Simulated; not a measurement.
# AgC, Hartree-Fock: a self-consistent calculation at fixed positions

Program: an electronic-structure code (development build), plane waves with its own PAW datasets. The cell is a known structure type with other elements put in, then strained and with its atoms displaced. It was generated, and needn't be a real material.

## Input

Lengths are in Å, energies in eV and positions fractional. Keys for the starting density, mixing and convergence are left out.

```yaml
crystal:
  lattice:
    - [3.020609, -0.067098, -0.010816]
    - [-0.067098, 2.908545, -0.047958]
    - [-0.010816, -0.047958, 2.926774]
  atoms:
    - { symbol: Ag, position: [0.970355, 0.027469, 0.042554] }
    - { symbol: C, position: [0.530717, 0.559199, 0.482673] }
kpoints:
  mp_grid: { grid: [4, 4, 4], shift: [0, 0, 0] }
magnetization:
  spin_polarized: false
scf:
  occupations: { method: fermi_dirac, width: 0.0522 }
hamiltonian:
  pseudopotentials: { kind: paw }
  xc: hf
basis:
  ecutwfc: 420
```

## Result

The hybrid ran on the mesh above. Its free energy and density were then corrected to a 6×6×6 mesh, by adding the change that a PBE run showed between the two meshes.

- Free energy: -7771.1954 eV per cell, -3885.5977 eV per atom (its zero depends on the PAW datasets)
- Valence electrons: 23
- k-points at the start of the run: 36
- Spin: not polarised

Electrons near each atom are the smooth valence density's integral over a sphere (radii in Å: Ag 1.40, C 1.06). The spheres may overlap, only waves up to 11 Å⁻¹ are summed, and the values aren't ionic charges.

| Atom | Electrons |
|---|---|
| Ag 1 | 18.23 |
| C 2 | 3.14 |

Long-wave Fourier components of the smooth valence density, as its integral over the cell times exp(-iG·r), in electrons:

| h k l | d, Å | Re | Im |
|---|---|---|---|
| 1 0 0 | 3.018 | 10.4 | 2.77 |
| 0 0 1 | 2.925 | 9.94 | -3.51 |
| 0 1 0 | 2.905 | 10.3 | -1.38 |
| 1 -1 0 | 2.142 | 9.84 | 3.48 |
| 1 0 -1 | 2.110 | 9.21 | 3.70 |
| 0 1 -1 | 2.096 | 9.96 | 0.37 |
| 1 0 1 | 2.092 | 10.0 | -0.81 |
| 1 1 0 | 2.047 | 9.59 | -0.38 |
| 0 1 1 | 2.028 | 8.76 | -3.94 |
| 1 -1 1 | 1.744 | 6.13 | 0.43 |
| 1 -1 -1 | 1.713 | 4.76 | 3.81 |
| 1 1 -1 | 1.701 | 5.85 | 2.12 |
| 1 1 1 | 1.655 | 5.59 | -1.36 |
| 2 0 0 | 1.509 | 5.11 | 1.74 |

This state isn't known to be the ground state.
